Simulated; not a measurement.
# Au2Pb4, PBE: a self-consistent calculation at fixed positions

Program: an electronic-structure code (development build), plane waves with its own PAW datasets. The cell is a known structure type with other elements put in, then strained and with its atoms displaced. It was generated, and needn't be a real material.

## Input

Lengths are in Å, energies in eV and positions fractional. Keys for the starting density, mixing and convergence are left out.

```yaml
crystal:
  lattice:
    - [-3.382991, 3.398793, 2.951217]
    - [3.434149, -3.4128, 3.025267]
    - [3.357791, 3.3876, -2.967135]
  atoms:
    - { symbol: Au, position: [0.269099, 0.244747, 0.962579] }
    - { symbol: Au, position: [0.752219, 0.754596, 0.051061] }
    - { symbol: Pb, position: [0.628821, 0.136185, 0.803065] }
    - { symbol: Pb, position: [0.220347, 0.369466, 0.538181] }
    - { symbol: Pb, position: [0.362833, 0.85448, 0.196623] }
    - { symbol: Pb, position: [0.817873, 0.663735, 0.510636] }
kpoints:
  mp_grid: { grid: [4, 4, 4], shift: [0.5, 0.5, 0.0] }
magnetization:
  spin_polarized: false
scf:
  occupations: { method: fermi_dirac }
  lower_state_search: "off"
hamiltonian:
  pseudopotentials: { kind: paw }
  xc: pbe
basis:
  ecutwfc: 420
```

## Result

- Free energy: -73922.7474 eV per cell, -12320.4579 eV per atom (its zero depends on the PAW datasets)
- Energy extrapolated to zero smearing: -73922.7005 eV per cell
- Valence electrons: 94
- k-points at the start of the run: 32
- Spin: not polarised

Electrons near each atom are the smooth valence density's integral over a sphere (radii in Å: Au 1.40, Pb 1.40). The spheres may overlap, only waves up to 11 Å⁻¹ are summed, and the values aren't ionic charges.

| Atom | Electrons |
|---|---|
| Au 1 | 18.04 |
| Au 2 | 18.00 |
| Pb 3 | 12.13 |
| Pb 4 | 12.14 |
| Pb 5 | 12.11 |
| Pb 6 | 12.12 |

Long-wave Fourier components of the smooth valence density, as its integral over the cell times exp(-iG·r), in electrons:

| h k l | d, Å | Re | Im |
|---|---|---|---|
| 1 -1 0 | 4.818 | 22.0 | -2.26 |
| 0 0 1 | 4.783 | 15.9 | 1.95 |
| 0 1 0 | 4.525 | 1.64 | 1.67 |
| 0 1 -1 | 4.495 | -7.22 | -0.10 |
| 1 0 0 | 4.475 | -9.13 | -0.98 |
| 1 0 -1 | 4.449 | -7.80 | 0.23 |
| 1 -1 -1 | 3.396 | 9.44 | -1.79 |
| 1 -1 1 | 3.393 | 9.76 | -0.99 |
| 1 1 -1 | 2.988 | 6.66 | 0.27 |
| 1 -2 0 | 2.733 | -18.9 | -1.10 |
| 1 -2 1 | 2.726 | 17.5 | -0.71 |
| 0 1 1 | 2.715 | 27.7 | -2.15 |
| 1 0 1 | 2.704 | -10.3 | -0.06 |
| 2 -1 0 | 2.700 | 19.0 | -1.09 |

This state isn't known to be the ground state.
